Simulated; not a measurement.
# Cl2I4C6, PBE: a self-consistent calculation at fixed positions

Program: an electronic-structure code (development build), plane waves with its own PAW datasets. The cell is a slab in vacuum. It was generated, and needn't be a real material.

## Input

Lengths are in Å, energies in eV and positions fractional. Keys for the starting density, mixing and convergence are left out.

```yaml
crystal:
  lattice:
    - [6.471336, 0.0, 0.0]
    - [0.72423, -7.461754, 0.0]
    - [0.0, 0.0, 18.839718]
  atoms:
    - { symbol: Cl, position: [0.44308, 0.32708, 0.211989] }
    - { symbol: Cl, position: [0.622134, 0.773004, 0.034852] }
    - { symbol: I, position: [0.195873, 0.417957, 0.045532] }
    - { symbol: I, position: [0.936122, 0.358679, 0.352737] }
    - { symbol: I, position: [0.891631, 0.671546, 0.210258] }
    - { symbol: I, position: [0.243347, 0.91101, 0.288792] }
    - { symbol: C, position: [0.228107, 0.183858, 0.172376] }
    - { symbol: C, position: [0.835053, 0.939935, 0.084117] }
    - { symbol: C, position: [0.10883, 0.240467, 0.087898] }
    - { symbol: C, position: [0.937011, 0.104278, 0.043682] }
    - { symbol: C, position: [0.973048, 0.843352, 0.167152] }
    - { symbol: C, position: [0.141399, 0.994628, 0.212078] }
kpoints:
  mp_grid: { grid: [3, 3, 1], shift: [0.0, 0.5, 0.0] }
magnetization:
  spin_polarized: false
scf:
  occupations: { method: gaussian, width: 0.1199 }
  lower_state_search: "off"
hamiltonian:
  pseudopotentials: { kind: paw }
  xc: pbe
basis:
  ecutwfc: 420
```

## Result

- Free energy: -33692.2894 eV per cell, -2807.6908 eV per atom (its zero depends on the PAW datasets)
- Energy extrapolated to zero smearing: -33692.2367 eV per cell
- Valence electrons: 106
- k-points at the start of the run: 5
- Spin: not polarised

Electrons near each atom are the smooth valence density's integral over a sphere (radii in Å: Cl 1.28, I 1.40, C 1.06). The spheres may overlap, only waves up to 11 Å⁻¹ are summed, and the values aren't ionic charges.

| Atom | Electrons |
|---|---|
| Cl 1 | 6.09 |
| Cl 2 | 6.02 |
| I 3 | 15.61 |
| I 4 | 15.00 |
| I 5 | 15.68 |
| I 6 | 15.65 |
| C 7 | 3.44 |
| C 8 | 3.37 |
| C 9 | 4.04 |
| C 10 | 3.42 |
| C 11 | 4.08 |
| C 12 | 4.09 |

Long-wave Fourier components of the smooth valence density, as the integral over the cell of the density times exp(-iG·r), in electrons:

| h k l | d, Å | Re | Im |
|---|---|---|---|
| 0 0 1 | 18.840 | 29.6 | -74.4 |
| 0 0 2 | 9.420 | -19.4 | -15.7 |
| 0 1 0 | 7.462 | -5.77 | -2.21 |
| 0 1 1 | 6.937 | 0.01 | 1.56 |
| 0 1 -1 | 6.937 | -5.93 | 2.47 |
| 1 0 0 | 6.441 | 34.9 | -14.8 |
| 0 0 3 | 6.280 | 17.0 | -0.41 |
| 1 0 1 | 6.095 | -7.10 | -33.4 |
| 1 0 -1 | 6.095 | 13.0 | 18.9 |
| 0 1 2 | 5.849 | -3.75 | -14.3 |
| 0 1 -2 | 5.849 | -17.0 | -12.4 |
| 1 0 2 | 5.317 | -11.0 | 2.69 |
| 1 0 -2 | 5.317 | -4.71 | 2.91 |
| 1 1 0 | 5.127 | -20.3 | -9.79 |

This state isn't known to be the ground state.
